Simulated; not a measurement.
# Se4Pr4, PBE: a self-consistent calculation at fixed positions

Program: an electronic-structure code (development build), plane waves with its own PAW datasets. The cell is disordered. It was generated, and needn't be a real material.

## Input

Lengths are in Å, energies in eV and positions fractional. Keys for the starting density, mixing and convergence are left out.

```yaml
crystal:
  lattice:
    - [5.615529, 0.172539, -0.905461]
    - [-0.237317, 6.621155, -0.066247]
    - [0.202528, -0.23068, 6.218929]
  atoms:
    - { symbol: Se, position: [0.643849, 0.06754, 0.704628] }
    - { symbol: Se, position: [0.306126, 0.378912, 0.376422] }
    - { symbol: Se, position: [0.986421, 0.329654, 0.877675] }
    - { symbol: Se, position: [0.195835, 0.09926, 0.627533] }
    - { symbol: Pr, position: [0.483264, 0.484426, 0.850491] }
    - { symbol: Pr, position: [0.354854, 0.846695, 0.253148] }
    - { symbol: Pr, position: [0.794097, 0.230734, 0.293882] }
    - { symbol: Pr, position: [0.940666, 0.692367, 0.592355] }
kpoints:
  mp_grid: { grid: [3, 3, 3], shift: [0.0, 0.5, 0.5] }
magnetization:
  spin_polarized: false
scf:
  occupations: { method: fermi_dirac }
  lower_state_search: "off"
hamiltonian:
  pseudopotentials: { kind: paw }
  xc: pbe
basis:
  ecutwfc: 420
```

## Result

- Free energy: -49616.6957 eV per cell, -6202.0870 eV per atom (its zero depends on the PAW datasets)
- Energy extrapolated to zero smearing: -49615.7420 eV per cell
- Valence electrons: 116
- k-points at the start of the run: 14
- Spin: not polarised

Electrons near each atom are the smooth valence density's integral over a sphere (radii in Å: Se 1.40, Pr 1.40). The spheres may overlap, only waves up to 11 Å⁻¹ are summed, and the values aren't ionic charges.

| Atom | Electrons |
|---|---|
| Se 1 | 15.05 |
| Se 2 | 15.05 |
| Se 3 | 15.12 |
| Se 4 | 15.19 |
| Pr 5 | 10.48 |
| Pr 6 | 10.42 |
| Pr 7 | 10.47 |
| Pr 8 | 10.46 |

Long-wave Fourier components of the smooth valence density, as the integral over the cell of the density times exp(-iG·r), in electrons:

| h k l | d, Å | Re | Im |
|---|---|---|---|
| 0 1 0 | 6.618 | 0.53 | -30.4 |
| 0 0 1 | 6.168 | -19.7 | 17.9 |
| 1 0 0 | 5.644 | 1.27 | -9.97 |
| 0 1 -1 | 4.627 | -19.4 | -7.23 |
| 1 0 -1 | 4.458 | 10.2 | 2.09 |
| 0 1 1 | 4.406 | -3.90 | 7.38 |
| 1 -1 0 | 4.315 | -3.90 | 10.6 |
| 1 1 0 | 4.274 | -4.05 | -1.06 |
| 1 0 1 | 3.921 | -9.14 | 17.8 |
| 1 1 -1 | 3.746 | 8.67 | -3.21 |
| 1 -1 -1 | 3.651 | -13.7 | 8.33 |
| 1 -1 1 | 3.431 | -7.41 | 14.1 |
| 1 1 1 | 3.318 | 9.60 | -23.6 |
| 0 2 0 | 3.309 | -1.08 | 3.33 |

This state isn't known to be the ground state. Spin polarisation was switched off, and a magnetic state may lie much lower.
